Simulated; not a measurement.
# O6Cr2, r2SCAN: a self-consistent calculation at fixed positions

Program: an electronic-structure code (development build), plane waves with its own PAW datasets. The cell is strained, with displaced atoms. It was generated, and needn't be a real material.

## Input

Lengths are in Å, energies in eV and positions fractional. Keys for the starting density, mixing and convergence are left out.

```yaml
crystal:
  lattice:
    - [2.42695468, 4.37344809, -0.03930278]
    - [2.40055615, -4.35867392, 0.02004653]
    - [0.02309222, 0.03983208, -5.67659756]
  atoms:
    - { symbol: O, position: [0.13544157, 0.44191661, 0.75308929] }
    - { symbol: O, position: [0.45428341, 0.14041298, 0.24314676] }
    - { symbol: Cr, position: [0.89854344, 0.09931937, 0.74767772] }
    - { symbol: Cr, position: [0.09300234, 0.89932141, 0.23509022] }
    - { symbol: O, position: [0.87120048, 0.87253529, 0.99874877] }
    - { symbol: O, position: [0.87306541, 0.87508922, 0.50668424] }
    - { symbol: O, position: [0.66354367, 0.21293361, 0.74555368] }
    - { symbol: O, position: [0.19861256, 0.65335274, 0.25204777] }
kpoints:
  mp_grid: { grid: [4, 4, 3], shift: [0.0, 0.0, 0.0] }
magnetization:
  spin_polarized: false
scf:
  occupations: { method: fermi_dirac, width: 0.0334 }
  lower_state_search: "off"
hamiltonian:
  pseudopotentials: { kind: paw }
  xc: r2scan
basis:
  ecutwfc: 500
```

## Result

- Free energy: -10171.0521 eV per cell, -1271.3815 eV per atom (its zero depends on the PAW datasets)
- Energy extrapolated to zero smearing: -10171.0521 eV per cell
- Valence electrons: 64
- k-points at the start of the run: 26
- Spin: not polarised

Electrons near each atom are the smooth valence density's integral over a sphere (radii in Å: O 0.95, Cr 1.40). The spheres may overlap, only waves up to 11 Å⁻¹ are summed, and the values aren't ionic charges.

| Atom | Electrons |
|---|---|
| O 1 | 5.89 |
| O 2 | 5.72 |
| Cr 3 | 17.28 |
| Cr 4 | 16.60 |
| O 5 | 5.78 |
| O 6 | 5.74 |
| O 7 | 5.74 |
| O 8 | 5.68 |

Long-wave Fourier components of the smooth valence density, as the integral over the cell of the density times exp(-iG·r), in electrons:

| h k l | d, Å | Re | Im |
|---|---|---|---|
| 0 0 1 | 5.676 | 1.04 | 0.34 |
| 1 -1 0 | 4.366 | 3.79 | 0.21 |
| 1 0 0 | 4.235 | 22.3 | 2.17 |
| 0 1 0 | 4.214 | 21.5 | 0.87 |
| 1 -1 1 | 3.484 | -24.5 | -1.04 |
| 1 -1 -1 | 3.438 | 25.0 | -1.19 |
| 1 0 1 | 3.417 | -17.3 | 2.90 |
| 0 1 1 | 3.384 | 18.5 | -2.81 |
| 0 1 -1 | 3.383 | -17.3 | 3.92 |
| 1 0 -1 | 3.373 | 18.2 | -4.34 |
| 0 0 2 | 2.838 | -25.9 | -2.56 |
| 2 -1 0 | 2.499 | 5.72 | 13.8 |
| 1 -2 0 | 2.486 | 5.58 | -14.0 |
| 1 1 0 | 2.414 | 13.9 | 17.3 |

This state isn't known to be the ground state. Spin polarisation was switched off, and a magnetic state may lie much lower.
